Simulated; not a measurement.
# Sr4O8Pb2, PBE: a self-consistent calculation at fixed positions

Program: an electronic-structure code (development build), plane waves with its own PAW datasets. The cell is strained, with displaced atoms. It was generated, and needn't be a real material.

## Input

Lengths are in Å, energies in eV and positions fractional. Keys for the starting density, mixing and convergence are left out.

```yaml
crystal:
  lattice:
    - [6.059388, 0.023058, 0.102899]
    - [0.037686, 10.180566, 0.02193]
    - [0.058479, 0.007625, 3.482694]
  atoms:
    - { symbol: Sr, position: [0.078619, 0.324422, 0.509853] }
    - { symbol: Sr, position: [0.937219, 0.68773, 0.51049] }
    - { symbol: Sr, position: [0.561207, 0.188244, 0.52054] }
    - { symbol: Sr, position: [0.416418, 0.815676, 0.494045] }
    - { symbol: O, position: [0.360249, 0.299577, 0.018638] }
    - { symbol: O, position: [0.646611, 0.680054, 0.009347] }
    - { symbol: O, position: [0.863319, 0.196374, 0.996146] }
    - { symbol: O, position: [0.139535, 0.815024, 0.993703] }
    - { symbol: O, position: [0.213044, 0.055964, 0.50438] }
    - { symbol: O, position: [0.776497, 0.953323, 0.503955] }
    - { symbol: O, position: [0.719048, 0.446759, 0.487172] }
    - { symbol: O, position: [0.267703, 0.537257, 0.502538] }
    - { symbol: Pb, position: [0.00505, 9.7e-05, 0.994641] }
    - { symbol: Pb, position: [0.486647, 0.502276, 0.981812] }
kpoints:
  mp_grid: { grid: [3, 2, 5], shift: [0.0, 0.0, 0.5] }
magnetization:
  spin_polarized: false
scf:
  occupations: { method: fermi_dirac }
  lower_state_search: "off"
hamiltonian:
  pseudopotentials: { kind: paw }
  xc: pbe
basis:
  ecutwfc: 420
```

## Result

- Free energy: -42537.0962 eV per cell, -3038.3640 eV per atom (its zero depends on the PAW datasets)
- Energy extrapolated to zero smearing: -42537.0961 eV per cell
- Valence electrons: 116
- k-points at the start of the run: 16
- Spin: not polarised

Electrons near each atom are the smooth valence density's integral over a sphere (radii in Å: Sr 1.40, O 0.95, Pb 1.40). The spheres may overlap, only waves up to 11 Å⁻¹ are summed, and the values aren't ionic charges.

| Atom | Electrons |
|---|---|
| Sr 1 | 8.21 |
| Sr 2 | 8.17 |
| Sr 3 | 8.20 |
| Sr 4 | 8.16 |
| O 5 | 5.69 |
| O 6 | 5.69 |
| O 7 | 5.64 |
| O 8 | 5.74 |
| O 9 | 5.63 |
| O 10 | 5.60 |
| O 11 | 5.59 |
| O 12 | 5.66 |
| Pb 13 | 12.21 |
| Pb 14 | 12.17 |

Long-wave Fourier components of the smooth valence density, as the integral over the cell of the density times exp(-iG·r), in electrons:

| h k l | d, Å | Re | Im |
|---|---|---|---|
| 0 1 0 | 10.180 | -0.61 | -1.05 |
| 1 0 0 | 6.057 | 0.95 | -2.84 |
| 1 1 0 | 5.222 | 19.7 | 1.14 |
| 1 -1 0 | 5.188 | 20.4 | -0.89 |
| 0 2 0 | 5.090 | 3.70 | 0.63 |
| 1 2 0 | 3.911 | 7.72 | 0.37 |
| 1 -2 0 | 3.883 | -6.58 | -1.31 |
| 0 0 1 | 3.481 | -5.24 | 1.84 |
| 0 3 0 | 3.393 | -0.66 | 0.74 |
| 0 1 1 | 3.298 | 0.70 | 0.56 |
| 0 1 -1 | 3.290 | 0.14 | 0.17 |
| 1 0 1 | 3.063 | -0.11 | 0.63 |
| 2 0 0 | 3.028 | 5.70 | -0.21 |
| 1 0 -1 | 2.975 | -0.28 | -0.08 |

This state isn't known to be the ground state.
